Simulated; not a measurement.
# PdPtF6, LDA with spin-orbit coupling: a self-consistent calculation at fixed positions

Program: an electronic-structure code (development build), plane waves with its own PAW datasets. The cell matches entry 1538920 of the Crystallography Open Database, at 1.004 times its volume per atom.

## Input

Lengths are in Å, energies in eV and positions fractional. Keys for the starting density, mixing and convergence are left out.

```yaml
crystal:
  lattice:
    - [5.044293, 0.0, 0.0]
    - [-2.522146, 4.36849, 0.0]
    - [0.0, -2.912323, 4.777961]
  atoms:
    - { symbol: Pd, position: [0.0, 0.0, 0.0], spin: 1, spin_axis: [-0.46479, 0.60694, -0.64467] }
    - { symbol: Pt, position: [0.5, 0.0, 0.5] }
    - { symbol: F, position: [0.2743, 0.1651, 0.7361] }
    - { symbol: F, position: [0.571, 0.8453, 0.7361] }
    - { symbol: F, position: [0.8908, 0.4618, 0.7361] }
    - { symbol: F, position: [0.7257, 0.8349, 0.2639] }
    - { symbol: F, position: [0.429, 0.1547, 0.2639] }
    - { symbol: F, position: [0.1092, 0.5382, 0.2639] }
kpoints:
  mp_grid: { grid: [4, 5, 4], shift: [0.5, 0.5, 0.5] }
magnetization:
  noncollinear: true
  spin_orbit: true
scf:
  occupations: { method: gaussian, width: 0.2166 }
hamiltonian:
  pseudopotentials: { kind: paw_fr }
  xc: lda
basis:
  ecutwfc: 420
```

## Result

- Free energy: -23880.4161 eV per cell, -2985.0520 eV per atom (its zero depends on the PAW datasets)
- Energy extrapolated to zero smearing: -23880.4119 eV per cell
- Valence electrons: 78
- k-points at the start of the run: 40
- Spin: spinor wavefunctions
- Total spin moment of the cell: about (-1.5, 1.2, -0.1) μB

Electrons near each atom are the smooth valence density's integral over a sphere (radii in Å: Pd 1.40, Pt 1.40, F 0.96). The spheres may overlap, only waves up to 11 Å⁻¹ are summed, and the values aren't ionic charges. The spin moments are the program's own, under a smooth weight round each atom that overlaps its neighbours', so an atom can show some of a neighbour's spin and they needn't add up to the total.

| Atom | Electrons | Spin moment (x, y, z), μB |
|---|---|---|
| Pd 1 | 16.90 | -0.94, 0.74, -0.03 |
| Pt 2 | 17.74 | -0.07, 0.11, 0.00 |
| F 3 | 6.68 | -0.09, 0.08, -0.01 |
| F 4 | 6.68 | -0.09, 0.08, 0.00 |
| F 5 | 6.68 | -0.09, 0.08, 0.00 |
| F 6 | 6.68 | -0.09, 0.08, -0.01 |
| F 7 | 6.68 | -0.09, 0.08, 0.00 |
| F 8 | 6.68 | -0.09, 0.08, 0.00 |

Long-wave Fourier components of the smooth valence density, as its integral over the cell times exp(-iG·r), in electrons:

| h k l | d, Å | Re | Im |
|---|---|---|---|
| 0 0 1 | 4.778 | -2.75 | 0.00 |
| 0 1 -1 | 4.179 | -2.76 | 0.00 |
| 1 0 0 | 4.179 | -2.76 | 0.00 |
| 1 -1 0 | 4.179 | -2.76 | 0.00 |
| 0 1 0 | 3.730 | 26.7 | 0.00 |
| 1 0 -1 | 3.730 | 26.7 | 0.00 |
| 1 -1 1 | 3.730 | 26.7 | 0.00 |
| 1 0 1 | 2.771 | 20.0 | 0.00 |
| 1 -1 -1 | 2.771 | 20.0 | 0.00 |
| 0 1 -2 | 2.771 | 20.0 | 0.00 |
| 1 1 -1 | 2.522 | 4.67 | 0.00 |
| 1 -2 1 | 2.522 | 4.67 | 0.00 |
| 2 -1 0 | 2.522 | 4.67 | 0.00 |
| 0 1 1 | 2.397 | 3.52 | 0.00 |

This state isn't known to be the ground state.
